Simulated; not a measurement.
# As4Er2Ni8, r2SCAN +U: a self-consistent calculation at fixed positions

Program: an electronic-structure code (development build), plane waves with its own PAW datasets. The cell is strained, with displaced atoms. It was generated, and needn't be a real material.

## Input

Lengths are in Å, energies in eV and positions fractional. Keys for the starting density, mixing and convergence are left out.

```yaml
crystal:
  lattice:
    - [7.298969, 0.004996, 0.018436]
    - [0.004996, 7.31102, 0.008029]
    - [0.009599, 0.00418, 3.800832]
  atoms:
    - { symbol: As, position: [0.201139, 0.77852, 0.00055] }
    - { symbol: As, position: [0.714188, 0.731361, 0.497162] }
    - { symbol: As, position: [0.774285, 0.233982, 0.016844] }
    - { symbol: As, position: [0.268125, 0.289979, 0.522172] }
    - { symbol: Er, position: [5.3e-05, 1.1e-05, 0.515271] }
    - { symbol: Er, position: [0.500853, 0.490342, 0.999807] }
    - { symbol: Ni, position: [0.353081, 0.086759, 0.019887] }
    - { symbol: Ni, position: [0.409357, 0.863304, 0.479032] }
    - { symbol: Ni, position: [0.667235, 0.895654, 0.999141] }
    - { symbol: Ni, position: [0.591562, 0.165622, 0.519247] }
    - { symbol: Ni, position: [0.849352, 0.419508, 0.482791] }
    - { symbol: Ni, position: [0.912705, 0.655387, 0.004217] }
    - { symbol: Ni, position: [0.161257, 0.587622, 0.503407] }
    - { symbol: Ni, position: [0.092406, 0.362001, 0.028926] }
kpoints:
  mp_grid: { grid: [3, 3, 5], shift: [0.0, 0.5, 0.5] }
magnetization:
  spin_polarized: false
scf:
  occupations: { method: fermi_dirac }
hamiltonian:
  pseudopotentials: { kind: paw }
  xc: r2scan
  hubbard:
    projectors: all-electron-ortho-atomic
    sites:
      - { species: Er, l: f, u_eff: 3.56 }
      - { species: Ni, l: d, u_eff: 3.98 }
basis:
  ecutwfc: 500
```

## Result

- Free energy: -90405.2425 eV per cell, -6457.5173 eV per atom (its zero depends on the PAW datasets)
- Energy extrapolated to zero smearing: -90405.0590 eV per cell
- Valence electrons: 248
- k-points at the start of the run: 23
- Spin: not polarised

Electrons near each atom are the smooth valence density's integral over a sphere (radii in Å: As 1.40, Er 1.40, Ni 1.38). The spheres may overlap, only waves up to 11 Å⁻¹ are summed, and the values aren't ionic charges.

| Atom | Electrons |
|---|---|
| As 1 | 14.44 |
| As 2 | 14.49 |
| As 3 | 14.45 |
| As 4 | 14.46 |
| Er 5 | 20.08 |
| Er 6 | 20.09 |
| Ni 7 | 17.78 |
| Ni 8 | 17.80 |
| Ni 9 | 17.95 |
| Ni 10 | 17.87 |
| Ni 11 | 17.90 |
| Ni 12 | 17.99 |
| Ni 13 | 18.01 |
| Ni 14 | 17.96 |

Eigenvalues of the Hubbard occupation matrices (for one spin):

- Er 5 4f: 0.00 0.94 0.96 0.97 1.00 1.00 1.00
- Er 6 4f: 0.00 0.93 0.96 0.97 1.00 1.00 1.00
- Ni 7 3d: 0.84 0.90 0.91 0.93 0.94
- Ni 8 3d: 0.85 0.89 0.92 0.93 0.93
- Ni 9 3d: 0.85 0.90 0.91 0.92 0.94
- Ni 10 3d: 0.83 0.90 0.91 0.93 0.94
- Ni 11 3d: 0.84 0.90 0.91 0.93 0.94
- Ni 12 3d: 0.86 0.88 0.92 0.92 0.93
- Ni 13 3d: 0.83 0.90 0.92 0.93 0.94
- Ni 14 3d: 0.84 0.90 0.91 0.92 0.94

Long-wave Fourier components of the smooth valence density, as the integral over the cell of the density times exp(-iG·r), in electrons:

| h k l | d, Å | Re | Im |
|---|---|---|---|
| 0 1 0 | 7.311 | -3.34 | 0.50 |
| 1 0 0 | 7.299 | 1.99 | 0.52 |
| 1 1 0 | 5.169 | -25.5 | 4.96 |
| 1 -1 0 | 5.162 | -22.7 | -3.40 |
| 0 0 1 | 3.801 | 0.10 | -4.65 |
| 0 2 0 | 3.655 | -2.06 | 9.68 |
| 2 0 0 | 3.649 | -6.31 | -3.90 |
| 1 0 1 | 3.378 | -6.62 | 0.97 |
| 0 1 1 | 3.375 | -9.61 | 4.25 |
| 0 1 -1 | 3.369 | -9.42 | -0.11 |
| 1 0 -1 | 3.364 | -5.80 | 2.80 |
| 1 2 0 | 3.270 | 1.45 | -8.12 |
| 2 1 0 | 3.267 | 3.31 | 1.88 |
| 1 -2 0 | 3.267 | 2.68 | -6.20 |

This state isn't known to be the ground state. Spin polarisation was switched off, and a magnetic state may lie much lower.
